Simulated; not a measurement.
# CsHgCl3, a composed functional: a self-consistent calculation at fixed positions

Program: an electronic-structure code (development build), plane waves with its own PAW datasets. The cell matches entry 1010121 of the Crystallography Open Database, at 1.015 times its volume per atom.

## Input

Lengths are in Å, energies in eV and positions fractional. Keys for the starting density, mixing and convergence are left out.

```yaml
crystal:
  lattice:
    - [5.466955, 0.0, 0.0]
    - [0.0, 5.466955, 0.0]
    - [0.0, 0.0, 5.466955]
  atoms:
    - { symbol: Cs, position: [0.0, 0.0, 0.0] }
    - { symbol: Hg, position: [0.5, 0.5, 0.5] }
    - { symbol: Cl, position: [0.0, 0.5, 0.5] }
    - { symbol: Cl, position: [0.5, 0.0, 0.5] }
    - { symbol: Cl, position: [0.5, 0.5, 0.0] }
kpoints:
  mp_grid: { grid: [4, 4, 4], shift: [0.5, 0.5, 0.5] }
magnetization:
  spin_polarized: false
scf:
  occupations: { method: gaussian, width: 0.0185 }
  lower_state_search: "off"
hamiltonian:
  pseudopotentials: { kind: paw }
  xc: { exchange: { rpw86: 0.29, rpbe: 0.71 }, correlation: lyp }
basis:
  ecutwfc: 420
```

## Result

- Free energy: -22791.6519 eV per cell, -4558.3304 eV per atom (its zero depends on the PAW datasets)
- Energy extrapolated to zero smearing: -22791.6519 eV per cell
- Valence electrons: 50
- k-points at the start of the run: 4
- Spin: not polarised

Electrons near each atom are the smooth valence density's integral over a sphere (radii in Å: Cs 1.40, Hg 1.40, Cl 1.28). The spheres may overlap, only waves up to 11 Å⁻¹ are summed, and the values aren't ionic charges.

| Atom | Electrons |
|---|---|
| Cs 1 | 6.66 |
| Hg 2 | 18.34 |
| Cl 3 | 6.17 |
| Cl 4 | 6.17 |
| Cl 5 | 6.17 |

Long-wave Fourier components of the smooth valence density, as its integral over the cell times exp(-iG·r), in electrons:

| h k l | d, Å | Re | Im |
|---|---|---|---|
| 0 0 1 | 5.467 | -16.5 | 0.00 |
| 0 1 0 | 5.467 | -16.5 | 0.00 |
| 1 0 0 | 5.467 | -16.5 | 0.00 |
| 0 1 1 | 3.866 | 14.4 | 0.00 |
| 0 1 -1 | 3.866 | 14.4 | 0.00 |
| 1 0 1 | 3.866 | 14.4 | 0.00 |
| 1 0 -1 | 3.866 | 14.4 | 0.00 |
| 1 1 0 | 3.866 | 14.4 | 0.00 |
| 1 -1 0 | 3.866 | 14.4 | 0.00 |
| 1 1 1 | 3.156 | 1.68 | 0.00 |
| 1 1 -1 | 3.156 | 1.68 | 0.00 |
| 1 -1 1 | 3.156 | 1.68 | 0.00 |
| 1 -1 -1 | 3.156 | 1.68 | 0.00 |
| 0 0 2 | 2.733 | 23.0 | 0.00 |

This state isn't known to be the ground state.
